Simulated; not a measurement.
# La2Au2Ge2, a composed functional: a self-consistent calculation at fixed positions

Program: an electronic-structure code (development build), plane waves with its own PAW datasets. The cell matches entry 1510164 of the Crystallography Open Database, at 1.004 times its volume per atom.

## Input

Lengths are in Å, energies in eV and positions fractional. Keys for the starting density, mixing and convergence are left out.

```yaml
crystal:
  lattice:
    - [4.467607, 0.0, 0.0]
    - [-2.233803, 3.869066, 0.0]
    - [0.0, 0.0, 8.170754]
  atoms:
    - { symbol: La, position: [0.0, 0.0, 0.0096] }
    - { symbol: La, position: [0.0, 0.0, 0.5096] }
    - { symbol: Au, position: [0.3333, 0.6667, 0.25] }
    - { symbol: Au, position: [0.6666, 0.3333, 0.75] }
    - { symbol: Ge, position: [0.3333, 0.6667, 0.7773] }
    - { symbol: Ge, position: [0.6666, 0.3333, 0.2773] }
kpoints:
  mp_grid: { grid: [3, 3, 1], shift: [0, 0, 0] }
magnetization:
  spin_polarized: false
scf:
  occupations: { method: fermi_dirac }
hamiltonian:
  pseudopotentials: { kind: paw }
  xc: { exchange: pbe, correlation: pbe, exx: { coeff: 0.224 } }
basis:
  ecutwfc: 420
```

## Result

The hybrid ran on the mesh above. Its free energy and density were then corrected to a 5×5×3 mesh, by adding the change that a PBE run showed between the two meshes.

- Free energy: -47402.0662 eV per cell, -7900.3444 eV per atom (its zero depends on the PAW datasets)
- Valence electrons: 88
- k-points at the start of the run: 4
- Spin: not polarised

Electrons near each atom are the smooth valence density's integral over a sphere (radii in Å: La 1.40, Au 1.40, Ge 1.40). The spheres may overlap, only waves up to 11 Å⁻¹ are summed, and the values aren't ionic charges.

| Atom | Electrons |
|---|---|
| La 1 | 8.14 |
| La 2 | 8.14 |
| Au 3 | 18.02 |
| Au 4 | 18.02 |
| Ge 5 | 13.10 |
| Ge 6 | 13.10 |

Long-wave Fourier components of the smooth valence density, as its integral over the cell times exp(-iG·r), in electrons:

| h k l | d, Å | Re | Im |
|---|---|---|---|
| 0 0 2 | 4.085 | -38.2 | 6.14 |
| 0 1 0 | 3.869 | -13.8 | 0.00 |
| 1 0 0 | 3.869 | -13.8 | -0.01 |
| 1 -1 0 | 3.869 | -13.8 | -0.01 |
| 0 1 1 | 3.497 | 4.90 | 3.18 |
| 0 1 -1 | 3.497 | -4.90 | 3.18 |
| 1 0 1 | 3.497 | -4.90 | -3.18 |
| 1 0 -1 | 3.497 | 4.90 | -3.18 |
| 1 -1 1 | 3.497 | 4.90 | 3.18 |
| 1 -1 -1 | 3.497 | -4.90 | 3.18 |
| 0 1 2 | 2.809 | 26.6 | -3.99 |
| 0 1 -2 | 2.809 | 26.6 | 3.99 |
| 1 0 2 | 2.809 | 26.7 | -3.99 |
| 1 0 -2 | 2.809 | 26.7 | 4.00 |

This state isn't known to be the ground state.
